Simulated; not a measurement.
# Ca2Ag2, r2SCAN with spin-orbit coupling: a self-consistent calculation at fixed positions

Program: an electronic-structure code (development build), plane waves with its own PAW datasets. The cell matches entry 1509163 of the Crystallography Open Database, at 0.970 times its volume per atom.

## Input

Lengths are in Å, energies in eV and positions fractional. Keys for the starting density, mixing and convergence are left out.

```yaml
crystal:
  lattice:
    - [4.01735, 0.0, 0.0]
    - [2.008675, -5.671116, 0.0]
    - [0.0, 0.0, -4.60738]
  atoms:
    - { symbol: Ca, position: [0.1424, 0.7152, 0.75] }
    - { symbol: Ca, position: [0.8576, 0.2848, 0.25] }
    - { symbol: Ag, position: [0.426, 0.148, 0.75] }
    - { symbol: Ag, position: [0.574, 0.852, 0.25] }
kpoints:
  mp_grid: { grid: [5, 3, 4], shift: [0.5, 0.0, 0.0] }
magnetization:
  noncollinear: true
  spin_orbit: true
scf:
  occupations: { method: fermi_dirac }
hamiltonian:
  pseudopotentials: { kind: paw_fr }
  xc: r2scan
basis:
  ecutwfc: 500
```

## Result

- Free energy: -18835.9502 eV per cell, -4708.9876 eV per atom (its zero depends on the PAW datasets)
- Energy extrapolated to zero smearing: -18835.9136 eV per cell
- Valence electrons: 58
- k-points at the start of the run: 24
- Spin: spinor wavefunctions, with every site's spin moment under 0.01 μB

Electrons near each atom are the smooth valence density's integral over a sphere (radii in Å: Ca 1.40, Ag 1.40). The spheres may overlap, only waves up to 11 Å⁻¹ are summed, and the values aren't ionic charges.

| Atom | Electrons |
|---|---|
| Ca 1 | 8.37 |
| Ca 2 | 8.37 |
| Ag 3 | 18.12 |
| Ag 4 | 18.12 |

Long-wave Fourier components of the smooth valence density, as its integral over the cell times exp(-iG·r), in electrons:

| h k l | d, Å | Re | Im |
|---|---|---|---|
| 0 1 0 | 5.671 | 16.6 | 0.00 |
| 1 0 0 | 3.787 | -17.8 | 0.00 |
| 1 1 0 | 3.787 | -17.8 | 0.00 |
| 0 1 1 | 3.576 | 10.3 | 0.00 |
| 0 1 -1 | 3.576 | -10.3 | 0.00 |
| 1 0 1 | 2.925 | 19.6 | 0.00 |
| 1 0 -1 | 2.925 | -19.6 | 0.00 |
| 1 1 1 | 2.925 | -19.6 | 0.00 |
| 1 1 -1 | 2.925 | 19.6 | 0.00 |
| 0 2 0 | 2.836 | -16.6 | 0.00 |
| 1 2 0 | 2.753 | -13.4 | 0.00 |
| 1 -1 0 | 2.753 | -13.4 | 0.00 |
| 0 2 1 | 2.415 | 23.8 | 0.00 |
| 0 2 -1 | 2.415 | -23.8 | 0.00 |

This state isn't known to be the ground state.
